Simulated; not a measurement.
# H8Ru2Mg4, PBE: a self-consistent calculation at fixed positions

Program: an electronic-structure code (development build), plane waves with its own PAW datasets. The cell is strained, with displaced atoms. It was generated, and needn't be a real material.

## Input

Lengths are in Å, energies in eV and positions fractional. Keys for the starting density, mixing and convergence are left out.

```yaml
crystal:
  lattice:
    - [3.506988, 4.045059, -0.012119]
    - [3.434938, -3.985052, 0.012257]
    - [-9.5e-05, 0.013979, -4.70924]
  atoms:
    - { symbol: H, position: [0.276239, 0.721832, 0.528194] }
    - { symbol: H, position: [0.71507, 0.286675, 0.027851] }
    - { symbol: H, position: [0.723428, 0.291388, 0.498038] }
    - { symbol: H, position: [0.284798, 0.739833, 0.986975] }
    - { symbol: Ru, position: [0.145263, 0.851648, 0.727031] }
    - { symbol: Ru, position: [0.884017, 0.134836, 0.252259] }
    - { symbol: H, position: [0.87996, 0.6666, 0.729463] }
    - { symbol: H, position: [0.120932, 0.35966, 0.252173] }
    - { symbol: H, position: [0.639967, 0.874675, 0.262834] }
    - { symbol: H, position: [0.322252, 0.118235, 0.781534] }
    - { symbol: Mg, position: [0.649208, 0.943303, 0.756699] }
    - { symbol: Mg, position: [0.342373, 0.076879, 0.240632] }
    - { symbol: Mg, position: [0.9364, 0.635392, 0.278035] }
    - { symbol: Mg, position: [0.071588, 0.362025, 0.76681] }
kpoints:
  mp_grid: { grid: [4, 4, 4], shift: [0.5, 0.0, 0.0] }
magnetization:
  spin_polarized: false
scf:
  occupations: { method: fermi_dirac }
  lower_state_search: "off"
hamiltonian:
  pseudopotentials: { kind: paw }
  xc: pbe
basis:
  ecutwfc: 420
```

## Result

- Free energy: -19582.5263 eV per cell, -1398.7519 eV per atom (its zero depends on the PAW datasets)
- Energy extrapolated to zero smearing: -19582.5257 eV per cell
- Valence electrons: 80
- k-points at the start of the run: 32
- Spin: not polarised

Electrons near each atom are the smooth valence density's integral over a sphere (radii in Å: H 0.66, Ru 1.40, Mg 1.40). The spheres may overlap, only waves up to 11 Å⁻¹ are summed, and the values aren't ionic charges.

| Atom | Electrons |
|---|---|
| H 1 | 0.90 |
| H 2 | 0.70 |
| H 3 | 0.69 |
| H 4 | 0.74 |
| Ru 5 | 16.14 |
| Ru 6 | 15.74 |
| H 7 | 0.76 |
| H 8 | 0.78 |
| H 9 | 0.69 |
| H 10 | 0.77 |
| Mg 11 | 9.16 |
| Mg 12 | 9.24 |
| Mg 13 | 9.30 |
| Mg 14 | 9.26 |

Long-wave Fourier components of the smooth valence density, as its integral over the cell times exp(-iG·r), in electrons:

| h k l | d, Å | Re | Im |
|---|---|---|---|
| 1 0 0 | 5.297 | 24.2 | -2.52 |
| 0 1 0 | 5.206 | 21.2 | -0.17 |
| 0 0 1 | 4.709 | -1.86 | 0.04 |
| 1 -1 0 | 4.014 | -13.4 | 0.22 |
| 1 0 1 | 3.526 | 8.12 | -1.90 |
| 1 0 -1 | 3.513 | -12.5 | 1.81 |
| 0 1 -1 | 3.499 | 12.6 | -2.83 |
| 0 1 1 | 3.485 | -12.1 | -3.32 |
| 1 1 0 | 3.471 | -4.68 | -0.68 |
| 1 -1 1 | 3.064 | -5.25 | -0.38 |
| 1 -1 -1 | 3.046 | 6.31 | 6.19 |
| 1 1 -1 | 2.794 | 1.07 | -1.22 |
| 1 1 1 | 2.794 | -4.23 | -0.79 |
| 2 0 0 | 2.649 | 0.25 | -0.59 |

This state isn't known to be the ground state.
